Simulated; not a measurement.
# Tm2Cl4, r2SCAN: a self-consistent calculation at fixed positions

Program: an electronic-structure code (development build), plane waves with its own PAW datasets. The cell is a known structure type with other elements put in, at an estimated volume. It was generated, and needn't be a real material.

## Input

Lengths are in Å, energies in eV and positions fractional. Keys for the starting density, mixing and convergence are left out.

```yaml
crystal:
  lattice:
    - [3.31871248, 3.31871248, 0.0]
    - [-3.31871248, 3.31871248, 0.0]
    - [0.0, 0.0, 6.63742495]
  atoms:
    - { symbol: Tm, position: [0.0, 0.0, 0.0], spin: 1.0 }
    - { symbol: Tm, position: [0.5, 0.5, 0.5], spin: 1.0 }
    - { symbol: Cl, position: [0.5, 0.0, 0.25] }
    - { symbol: Cl, position: [0.0, 0.5, 0.75] }
    - { symbol: Cl, position: [0.5, 0.0, 0.75] }
    - { symbol: Cl, position: [0.0, 0.5, 0.25] }
kpoints:
  mp_grid: { grid: [4, 4, 3], shift: [0.5, 0.5, 0.5] }
magnetization:
  spin_polarized: true
scf:
  occupations: { method: fermi_dirac }
hamiltonian:
  pseudopotentials: { kind: paw }
  xc: r2scan
basis:
  ecutwfc: 500
```

## Result

- Free energy: -30194.8746 eV per cell, -5032.4791 eV per atom (its zero depends on the PAW datasets)
- Energy extrapolated to zero smearing: -30194.8508 eV per cell
- Valence electrons: 74
- k-points at the start of the run: 6
- Spin: collinear
- Total spin moment of the cell: about 2.1 μB

Electrons near each atom are the smooth valence density's integral over a sphere (radii in Å: Tm 1.40, Cl 1.28). The spheres may overlap, only waves up to 11 Å⁻¹ are summed, and the values aren't ionic charges. The spin moments are the program's own, from other spheres that don't overlap.

| Atom | Electrons | Spin moment, μB |
|---|---|---|
| Tm 1 | 20.83 | 1.05 |
| Tm 2 | 20.83 | 1.05 |
| Cl 3 | 6.31 | 0.00 |
| Cl 4 | 6.31 | 0.00 |
| Cl 5 | 6.31 | 0.00 |
| Cl 6 | 6.31 | 0.00 |

Long-wave Fourier components of the smooth valence density, as the integral over the cell of the density times exp(-iG·r), in electrons:

| h k l | d, Å | Re | Im |
|---|---|---|---|
| 0 1 1 | 3.832 | 35.6 | 0.00 |
| 0 1 -1 | 3.832 | 35.6 | 0.00 |
| 1 0 1 | 3.832 | 35.6 | 0.00 |
| 1 0 -1 | 3.832 | 35.6 | 0.00 |
| 1 1 0 | 3.319 | 17.3 | 0.00 |
| 1 -1 0 | 3.319 | 17.3 | 0.00 |
| 0 0 2 | 3.319 | 17.3 | 0.00 |
| 0 2 0 | 2.347 | 36.1 | 0.00 |
| 2 0 0 | 2.347 | 36.1 | 0.00 |
| 1 1 2 | 2.347 | 36.1 | 0.00 |
| 1 1 -2 | 2.347 | 36.1 | 0.00 |
| 1 -1 2 | 2.347 | 36.1 | 0.00 |
| 1 -1 -2 | 2.347 | 36.1 | 0.00 |
| 1 2 1 | 2.001 | 23.6 | 0.00 |

This state isn't known to be the ground state. An open f shell has many self-consistent states, and a run often ends in a higher one.
